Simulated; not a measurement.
# C2Cl2O4Pb2, a composed functional: a self-consistent calculation at fixed positions

Program: an electronic-structure code (development build), plane waves with its own PAW datasets. The cell is strained, with displaced atoms. It was generated, and needn't be a real material.

## Input

Lengths are in Å, energies in eV and positions fractional. Keys for the starting density, mixing and convergence are left out.

```yaml
crystal:
  lattice:
    - [2.95904, 2.910774, -0.002554]
    - [2.970138, -2.922004, 0.004128]
    - [0.8549, 0.009054, -9.307007]
  atoms:
    - { symbol: C, position: [0.644404, 0.36364, 0.512895] }
    - { symbol: C, position: [0.365303, 0.627075, 0.50655] }
    - { symbol: Cl, position: [0.275279, 0.279348, 0.872627] }
    - { symbol: Cl, position: [0.710947, 0.730899, 0.111941] }
    - { symbol: O, position: [0.779825, 0.329178, 0.613967] }
    - { symbol: O, position: [0.679222, 0.210762, 0.393552] }
    - { symbol: O, position: [0.236512, 0.654881, 0.386481] }
    - { symbol: O, position: [0.343073, 0.780375, 0.609296] }
    - { symbol: Pb, position: [0.75599, 0.757302, 0.780057] }
    - { symbol: Pb, position: [0.211583, 0.239044, 0.219155] }
kpoints:
  mp_grid: { grid: [4, 4, 2], shift: [0.5, 0.0, 0.0] }
magnetization:
  spin_polarized: false
scf:
  occupations: { method: fermi_dirac }
  lower_state_search: "off"
hamiltonian:
  pseudopotentials: { kind: paw }
  xc: { exchange: { b88: 0.57, rpw86: 0.43 }, correlation: lda }
basis:
  ecutwfc: 420
```

## Result

- Free energy: -29172.7942 eV per cell, -2917.2794 eV per atom (its zero depends on the PAW datasets)
- Energy extrapolated to zero smearing: -29172.7942 eV per cell
- Valence electrons: 74
- k-points at the start of the run: 16
- Spin: not polarised

Electrons near each atom are the smooth valence density's integral over a sphere (radii in Å: C 1.06, Cl 1.28, O 0.95, Pb 1.40). The spheres may overlap, only waves up to 11 Å⁻¹ are summed, and the values aren't ionic charges.

| Atom | Electrons |
|---|---|
| C 1 | 5.97 |
| C 2 | 5.85 |
| Cl 3 | 6.26 |
| Cl 4 | 6.25 |
| O 5 | 6.22 |
| O 6 | 5.90 |
| O 7 | 5.97 |
| O 8 | 6.12 |
| Pb 9 | 11.80 |
| Pb 10 | 11.75 |

Long-wave Fourier components of the smooth valence density, as its integral over the cell times exp(-iG·r), in electrons:

| h k l | d, Å | Re | Im |
|---|---|---|---|
| 0 0 1 | 9.307 | -10.9 | 0.96 |
| 0 0 2 | 4.654 | -8.64 | -0.69 |
| 0 1 0 | 4.158 | -7.27 | -0.28 |
| 1 0 0 | 4.141 | -6.58 | 0.59 |
| 0 1 1 | 3.888 | -7.10 | 0.06 |
| 1 0 1 | 3.879 | -7.22 | -1.98 |
| 0 1 -1 | 3.711 | 16.7 | 1.14 |
| 1 0 -1 | 3.695 | 17.4 | 1.70 |
| 0 1 2 | 3.202 | -1.66 | 0.36 |
| 1 0 2 | 3.200 | -2.85 | 0.90 |
| 0 0 3 | 3.102 | -8.13 | -0.18 |
| 0 1 -2 | 3.008 | -6.20 | 0.51 |
| 1 0 -2 | 2.998 | -8.19 | 0.52 |
| 1 1 0 | 2.952 | -3.07 | -1.98 |

This state isn't known to be the ground state.
